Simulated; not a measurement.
# Si4Ta4Ir4, a composed functional: a self-consistent calculation at fixed positions

Program: an electronic-structure code (development build), plane waves with its own PAW datasets. The cell is strained, with displaced atoms. It was generated, and needn't be a real material.

## Input

Lengths are in Å, energies in eV and positions fractional. Keys for the starting density, mixing and convergence are left out.

```yaml
crystal:
  lattice:
    - [6.245588, -0.031408, -0.131389]
    - [-0.018639, 3.777402, 0.004583]
    - [-0.149646, 0.008795, 7.123317]
  atoms:
    - { symbol: Si, position: [0.71864, 0.24631, 0.364703] }
    - { symbol: Si, position: [0.769535, 0.735556, 0.876572] }
    - { symbol: Si, position: [0.230584, 0.23676, 0.110719] }
    - { symbol: Si, position: [0.280025, 0.773383, 0.616342] }
    - { symbol: Ta, position: [0.964145, 0.254424, 0.662804] }
    - { symbol: Ta, position: [0.507973, 0.761232, 0.165923] }
    - { symbol: Ta, position: [0.474885, 0.239679, 0.829158] }
    - { symbol: Ta, position: [0.025383, 0.785258, 0.326589] }
    - { symbol: Ir, position: [0.338362, 0.273265, 0.442799] }
    - { symbol: Ir, position: [0.147897, 0.757111, 0.951478] }
    - { symbol: Ir, position: [0.8726, 0.263999, 0.065983] }
    - { symbol: Ir, position: [0.632867, 0.720103, 0.564587] }
kpoints:
  mp_grid: { grid: [3, 5, 3], shift: [0.0, 0.0, 0.0] }
magnetization:
  spin_polarized: false
scf:
  occupations: { method: tetrahedron }
  lower_state_search: "off"
hamiltonian:
  pseudopotentials: { kind: paw }
  xc: { exchange: { rpw86: 0.5, rpbe: 0.5 }, correlation: lyp }
basis:
  ecutwfc: 420
```

## Result

- Free energy: -90294.3195 eV per cell, -7524.5266 eV per atom (its zero depends on the PAW datasets)
- Valence electrons: 136
- k-points at the start of the run: 23
- Spin: not polarised

Electrons near each atom are the smooth valence density's integral over a sphere (radii in Å: Si 1.40, Ta 1.40, Ir 1.40). The spheres may overlap, only waves up to 11 Å⁻¹ are summed, and the values aren't ionic charges.

| Atom | Electrons |
|---|---|
| Si 1 | 4.38 |
| Si 2 | 4.47 |
| Si 3 | 4.99 |
| Si 4 | 4.69 |
| Ta 5 | 11.29 |
| Ta 6 | 11.41 |
| Ta 7 | 11.40 |
| Ta 8 | 11.39 |
| Ir 9 | 16.64 |
| Ir 10 | 16.69 |
| Ir 11 | 16.64 |
| Ir 12 | 16.61 |

Long-wave Fourier components of the smooth valence density, as the integral over the cell of the density times exp(-iG·r), in electrons:

| h k l | d, Å | Re | Im |
|---|---|---|---|
| 0 0 1 | 7.119 | 0.44 | -1.20 |
| 1 0 0 | 6.241 | 0.75 | -3.35 |
| 1 0 -1 | 4.794 | 16.0 | 2.16 |
| 1 0 1 | 4.598 | 11.5 | -3.57 |
| 0 1 0 | 3.777 | -1.47 | -0.29 |
| 0 0 2 | 3.559 | 18.1 | -3.51 |
| 0 1 1 | 3.340 | 8.28 | -0.21 |
| 0 1 -1 | 3.334 | -3.01 | 2.65 |
| 1 -1 0 | 3.246 | 1.54 | 0.66 |
| 1 1 0 | 3.217 | 2.79 | -4.66 |
| 1 0 -2 | 3.149 | -18.9 | -2.93 |
| 2 0 0 | 3.121 | 12.4 | 1.68 |
| 1 0 2 | 3.037 | 21.0 | -3.63 |
| 1 -1 -1 | 2.980 | -27.8 | -1.46 |

This state isn't known to be the ground state.
